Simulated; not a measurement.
# LiPtGa2, PBE: a self-consistent calculation at fixed positions

Program: an electronic-structure code (development build), plane waves with its own PAW datasets. The cell is disordered. It was generated, and needn't be a real material.

## Input

Lengths are in Å, energies in eV and positions fractional. Keys for the starting density, mixing and convergence are left out.

```yaml
crystal:
  lattice:
    - [3.800101, -0.034415, 0.452616]
    - [-0.034876, 3.929751, 0.639489]
    - [-0.014135, 1.17652, 4.034249]
  atoms:
    - { symbol: Li, position: [0.363013, 0.689446, 0.039323] }
    - { symbol: Pt, position: [0.920528, 0.275091, 0.953163] }
    - { symbol: Ga, position: [0.613091, 0.219893, 0.514142] }
    - { symbol: Ga, position: [0.127649, 0.87217, 0.492447] }
kpoints:
  mp_grid: { grid: [5, 5, 5], shift: [0.0, 0.0, 0.5] }
magnetization:
  spin_polarized: false
scf:
  occupations: { method: fermi_dirac }
  lower_state_search: "off"
hamiltonian:
  pseudopotentials: { kind: paw }
  xc: pbe
basis:
  ecutwfc: 420
```

## Result

- Free energy: -20293.7569 eV per cell, -5073.4392 eV per atom (its zero depends on the PAW datasets)
- Energy extrapolated to zero smearing: -20293.7303 eV per cell
- Valence electrons: 47
- k-points at the start of the run: 63
- Spin: not polarised

Electrons near each atom are the smooth valence density's integral over a sphere (radii in Å: Li 1.40, Pt 1.40, Ga 1.40). The spheres may overlap, only waves up to 11 Å⁻¹ are summed, and the values aren't ionic charges.

| Atom | Electrons |
|---|---|
| Li 1 | 3.32 |
| Pt 2 | 17.28 |
| Ga 3 | 12.53 |
| Ga 4 | 12.60 |

Long-wave Fourier components of the smooth valence density, as its integral over the cell times exp(-iG·r), in electrons:

| h k l | d, Å | Re | Im |
|---|---|---|---|
| 1 0 0 | 3.800 | 9.40 | 3.93 |
| 0 0 1 | 3.766 | -5.68 | 3.68 |
| 0 1 0 | 3.589 | 6.02 | -13.1 |
| 0 1 1 | 3.449 | -6.08 | -7.74 |
| 1 0 1 | 2.849 | 5.53 | 6.01 |
| 1 -1 0 | 2.677 | -13.7 | -4.62 |
| 1 1 1 | 2.634 | -6.09 | -15.8 |
| 1 1 0 | 2.546 | 16.9 | -1.99 |
| 1 0 -1 | 2.529 | 9.32 | 1.77 |
| 1 -1 -1 | 2.480 | 2.32 | 23.1 |
| 0 1 -1 | 2.171 | -11.5 | -3.23 |
| 0 1 2 | 2.078 | 7.51 | -6.18 |
| 0 2 1 | 1.988 | -0.40 | -5.45 |
| 1 -1 1 | 1.971 | 0.26 | 15.5 |

This state isn't known to be the ground state.
